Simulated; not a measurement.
# Al2Sb2K3, a composed functional: a self-consistent calculation at fixed positions

Program: an electronic-structure code (development build), plane waves with its own PAW datasets. The cell is a known structure type with other elements put in, at an estimated volume. It was generated, and needn't be a real material.

## Input

Lengths are in Å, energies in eV and positions fractional. Keys for the starting density, mixing and convergence are left out.

```yaml
crystal:
  lattice:
    - [0.0, 0.0, 5.320566]
    - [4.673553, 0.0, 0.0]
    - [2.336776, 10.495656, -2.660283]
  atoms:
    - { symbol: Al, position: [0.4378, 0.0622, 0.8756] }
    - { symbol: Al, position: [0.5622, 0.9378, 0.1244] }
    - { symbol: Sb, position: [0.3629, 0.6371, 0.7258] }
    - { symbol: Sb, position: [0.6371, 0.3629, 0.2742] }
    - { symbol: K, position: [0.0, 0.5, 0.0] }
    - { symbol: K, position: [0.1829, 0.8171, 0.3658] }
    - { symbol: K, position: [0.8171, 0.1829, 0.6342] }
kpoints:
  mp_grid: { grid: [4, 4, 2], shift: [0.5, 0.5, 0.5] }
magnetization:
  spin_polarized: false
scf:
  occupations: { method: fermi_dirac }
  lower_state_search: "off"
hamiltonian:
  pseudopotentials: { kind: paw }
  xc:
    exchange: { pbe: { weight: 1.0, kappa: 0.911, mu: 0.1775 } }
    correlation: lda
basis:
  ecutwfc: 420
```

## Result

- Free energy: -18751.8500 eV per cell, -2678.8357 eV per atom (its zero depends on the PAW datasets)
- Energy extrapolated to zero smearing: -18751.8176 eV per cell
- Valence electrons: 63
- k-points at the start of the run: 16
- Spin: not polarised

Electrons near each atom are the smooth valence density's integral over a sphere (radii in Å: Al 1.40, Sb 1.40, K 1.40). The spheres may overlap, only waves up to 11 Å⁻¹ are summed, and the values aren't ionic charges.

| Atom | Electrons |
|---|---|
| Al 1 | 1.90 |
| Al 2 | 1.90 |
| Sb 3 | 13.15 |
| Sb 4 | 13.15 |
| K 5 | 7.83 |
| K 6 | 7.83 |
| K 7 | 7.83 |

Long-wave Fourier components of the smooth valence density, as its integral over the cell times exp(-iG·r), in electrons:

| h k l | d, Å | Re | Im |
|---|---|---|---|
| 0 0 1 | 10.496 | -3.31 | 0.00 |
| 0 0 2 | 5.248 | -18.3 | 0.00 |
| 1 0 0 | 5.157 | -6.47 | 0.00 |
| 1 0 -1 | 5.157 | -6.47 | 0.00 |
| 0 1 0 | 4.562 | -13.8 | 0.00 |
| 0 1 1 | 4.562 | -13.8 | 0.00 |
| 1 0 1 | 4.235 | 12.3 | 0.00 |
| 1 0 -2 | 4.235 | 12.3 | 0.00 |
| 0 1 2 | 3.886 | 1.65 | 0.00 |
| 0 1 -1 | 3.886 | 1.65 | 0.00 |
| 1 1 0 | 3.511 | 24.2 | 0.00 |
| 1 -1 -1 | 3.511 | 24.2 | 0.00 |
| 0 0 3 | 3.499 | 23.0 | 0.00 |
| 1 1 1 | 3.330 | -16.9 | 0.00 |

This state isn't known to be the ground state.
